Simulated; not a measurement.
# Mo4N2, PBE: a self-consistent calculation at fixed positions

Program: an electronic-structure code (development build), plane waves with its own PAW datasets. The cell matches entry 1541975 of the Crystallography Open Database, at 1.032 times its volume per atom.

## Input

Lengths are in Å, energies in eV and positions fractional. Keys for the starting density, mixing and convergence are left out.

```yaml
crystal:
  lattice:
    - [0.0, 4.244546, 0.0]
    - [4.244546, 0.0, 0.0]
    - [2.122273, 2.122273, -4.042425]
  atoms:
    - { symbol: Mo, position: [0.258, 0.258, 0.484] }
    - { symbol: Mo, position: [0.008, 0.508, 0.984] }
    - { symbol: Mo, position: [0.492, 0.992, 0.016] }
    - { symbol: Mo, position: [0.742, 0.742, 0.516] }
    - { symbol: "N", position: [0.0, 0.0, 0.0] }
    - { symbol: "N", position: [0.75, 0.25, 0.5] }
kpoints:
  mp_grid: { grid: [5, 5, 5], shift: [0.0, 0.0, 0.5] }
magnetization:
  spin_polarized: false
scf:
  occupations: { method: fermi_dirac }
  lower_state_search: "off"
hamiltonian:
  pseudopotentials: { kind: paw }
  xc: pbe
basis:
  ecutwfc: 420
```

## Result

- Free energy: -20593.7722 eV per cell, -3432.2954 eV per atom (its zero depends on the PAW datasets)
- Energy extrapolated to zero smearing: -20593.7028 eV per cell
- Valence electrons: 66
- k-points at the start of the run: 18
- Spin: not polarised

Electrons near each atom are the smooth valence density's integral over a sphere (radii in Å: Mo 1.40, N 1.02). The spheres may overlap, only waves up to 11 Å⁻¹ are summed, and the values aren't ionic charges.

| Atom | Electrons |
|---|---|
| Mo 1 | 12.98 |
| Mo 2 | 12.98 |
| Mo 3 | 12.98 |
| Mo 4 | 12.98 |
| N 5 | 5.18 |
| N 6 | 5.18 |

Long-wave Fourier components of the smooth valence density, as its integral over the cell times exp(-iG·r), in electrons:

| h k l | d, Å | Re | Im |
|---|---|---|---|
| 0 1 0 | 3.758 | 2.79 | -2.79 |
| 0 1 1 | 3.758 | 2.79 | 2.79 |
| 1 0 0 | 3.758 | 2.79 | 2.79 |
| 1 0 1 | 3.758 | 2.79 | -2.79 |
| 1 1 0 | 2.410 | -17.9 | 0.00 |
| 1 1 2 | 2.410 | -17.9 | 0.00 |
| 1 -1 1 | 2.410 | -17.9 | 0.00 |
| 1 -1 -1 | 2.410 | -17.9 | 0.00 |
| 0 1 2 | 2.275 | 4.04 | -4.04 |
| 0 1 -1 | 2.275 | 4.04 | 4.04 |
| 1 0 2 | 2.275 | 4.04 | 4.04 |
| 1 0 -1 | 2.275 | 4.04 | -4.04 |
| 0 2 1 | 2.122 | 23.8 | 0.00 |
| 2 0 1 | 2.122 | 23.8 | 0.00 |

This state isn't known to be the ground state.
